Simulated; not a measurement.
# SrO6B2SnGa2Sb2, PBE: a self-consistent calculation at fixed positions

Program: an electronic-structure code (development build), plane waves with its own PAW datasets. The cell is a stack of two films. It was generated, and needn't be a real material.

## Input

Lengths are in Å, energies in eV and positions fractional. Keys for the starting density, mixing and convergence are left out.

```yaml
crystal:
  lattice:
    - [6.030031, -0.004501, -0.096321]
    - [-0.003367, 4.810609, 0.0922]
    - [-0.13625, 0.174416, 8.972842]
  atoms:
    - { symbol: Sr, position: [0.534695, 0.956211, 0.301434] }
    - { symbol: O, position: [0.159562, 0.752381, 0.442858] }
    - { symbol: O, position: [0.435006, 0.712409, 0.052353] }
    - { symbol: O, position: [0.305589, 0.38256, 0.203682] }
    - { symbol: O, position: [0.878535, 0.121885, 0.174868] }
    - { symbol: O, position: [0.88489, 0.698787, 0.107024] }
    - { symbol: O, position: [0.703043, 0.516797, 0.39104] }
    - { symbol: B, position: [0.447783, 0.470129, 0.06914] }
    - { symbol: B, position: [0.896149, 0.983236, 0.072663] }
    - { symbol: Sn, position: [0.999518, 0.458626, 0.307033] }
    - { symbol: Ga, position: [0.583757, 0.011584, 0.614485] }
    - { symbol: Ga, position: [0.093977, 0.520509, 0.862937] }
    - { symbol: Sb, position: [0.849489, 0.556383, 0.623558] }
    - { symbol: Sb, position: [0.36226, 0.017369, 0.854585] }
kpoints:
  mp_grid: { grid: [3, 4, 2], shift: [0.5, 0.0, 0.0] }
magnetization:
  spin_polarized: false
scf:
  occupations: { method: fermi_dirac }
  lower_state_search: "off"
hamiltonian:
  pseudopotentials: { kind: paw }
  xc: pbe
basis:
  ecutwfc: 420
```

## Result

- Free energy: -33814.8630 eV per cell, -2415.3474 eV per atom (its zero depends on the PAW datasets)
- Energy extrapolated to zero smearing: -33814.7764 eV per cell
- Valence electrons: 122
- k-points at the start of the run: 14
- Spin: not polarised

Electrons near each atom are the smooth valence density's integral over a sphere (radii in Å: Sr 1.40, O 0.95, B 1.15, Sn 1.40, Ga 1.40, Sb 1.40). The spheres may overlap, only waves up to 11 Å⁻¹ are summed, and the values aren't ionic charges.

| Atom | Electrons |
|---|---|
| Sr 1 | 8.06 |
| O 2 | 5.47 |
| O 3 | 6.02 |
| O 4 | 5.72 |
| O 5 | 6.08 |
| O 6 | 5.79 |
| O 7 | 5.66 |
| B 8 | 4.72 |
| B 9 | 5.23 |
| Sn 10 | 12.42 |
| Ga 11 | 11.95 |
| Ga 12 | 11.80 |
| Sb 13 | 13.05 |
| Sb 14 | 13.00 |

Long-wave Fourier components of the smooth valence density, as its integral over the cell times exp(-iG·r), in electrons:

| h k l | d, Å | Re | Im |
|---|---|---|---|
| 0 0 1 | 8.964 | -0.83 | -6.61 |
| 1 0 0 | 6.028 | 5.07 | 3.06 |
| 1 0 -1 | 5.076 | -5.07 | -12.6 |
| 1 0 1 | 4.932 | 4.55 | -26.0 |
| 0 1 0 | 4.808 | -11.4 | 11.3 |
| 0 0 2 | 4.482 | -10.7 | 0.54 |
| 0 1 1 | 4.307 | 0.35 | 7.66 |
| 0 1 -1 | 4.170 | 5.67 | -10.1 |
| 1 -1 0 | 3.760 | -34.3 | -3.26 |
| 1 1 0 | 3.758 | -37.3 | -0.46 |
| 1 0 -2 | 3.652 | -31.2 | -3.03 |
| 1 0 2 | 3.544 | 20.6 | 6.46 |
| 1 -1 -1 | 3.530 | -2.57 | 22.7 |
| 1 1 1 | 3.479 | 7.65 | -9.79 |

This state isn't known to be the ground state.
